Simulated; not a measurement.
# ClGeTb2, a composed functional: a self-consistent calculation at fixed positions

Program: an electronic-structure code (development build), plane waves with its own PAW datasets. The cell is a known structure type with other elements put in, then strained and with its atoms displaced. It was generated, and needn't be a real material.

## Input

Lengths are in Å, energies in eV and positions fractional. Keys for the starting density, mixing and convergence are left out.

```yaml
crystal:
  lattice:
    - [1.985597, 3.459472, 0.013444]
    - [-1.973176, 3.452301, 0.006634]
    - [0.008556, -2.282311, 7.467836]
  atoms:
    - { symbol: Cl, position: [0.042671, 0.005337, 0.978966] }
    - { symbol: Ge, position: [0.542531, 0.435143, 0.504776] }
    - { symbol: Tb, position: [0.182106, 0.269209, 0.676133] }
    - { symbol: Tb, position: [0.764558, 0.797486, 0.306385] }
kpoints:
  mp_grid: { grid: [5, 5, 3], shift: [0.5, 0.0, 0.5] }
magnetization:
  spin_polarized: false
scf:
  occupations: { method: fermi_dirac }
  lower_state_search: standard
hamiltonian:
  pseudopotentials: { kind: paw }
  xc: { exchange: r2scan, correlation: pbe }
basis:
  ecutwfc: 500
```

## Result

- Free energy: -25290.2600 eV per cell, -6322.5650 eV per atom (its zero depends on the PAW datasets)
- Energy extrapolated to zero smearing: -25290.1407 eV per cell
- Valence electrons: 59
- k-points at the start of the run: 38
- Spin: not polarised

Electrons near each atom are the smooth valence density's integral over a sphere (radii in Å: Cl 1.28, Ge 1.40, Tb 1.40). The spheres may overlap, only waves up to 11 Å⁻¹ are summed, and the values aren't ionic charges.

| Atom | Electrons |
|---|---|
| Cl 1 | 6.22 |
| Ge 2 | 13.70 |
| Tb 3 | 16.98 |
| Tb 4 | 16.89 |

Long-wave Fourier components of the smooth valence density, as its integral over the cell times exp(-iG·r), in electrons:

| h k l | d, Å | Re | Im |
|---|---|---|---|
| 0 0 1 | 7.474 | -20.7 | 0.49 |
| 0 0 2 | 3.737 | -2.64 | -1.43 |
| 1 1 -1 | 3.413 | -5.08 | -3.74 |
| 1 0 0 | 3.404 | 0.21 | 2.82 |
| 0 1 0 | 3.390 | -3.36 | -4.87 |
| 1 1 0 | 3.308 | -9.22 | 1.22 |
| 1 0 -1 | 3.284 | -10.6 | -6.76 |
| 0 1 -1 | 3.280 | -9.35 | 9.91 |
| 1 0 1 | 2.940 | 30.1 | 0.56 |
| 1 1 -2 | 2.934 | 32.4 | -2.93 |
| 0 1 1 | 2.926 | 32.1 | 0.92 |
| 1 1 1 | 2.745 | 8.74 | -1.32 |
| 0 1 -2 | 2.724 | 8.31 | -9.56 |
| 1 0 -2 | 2.722 | 5.01 | 1.00 |

This state isn't known to be the ground state.
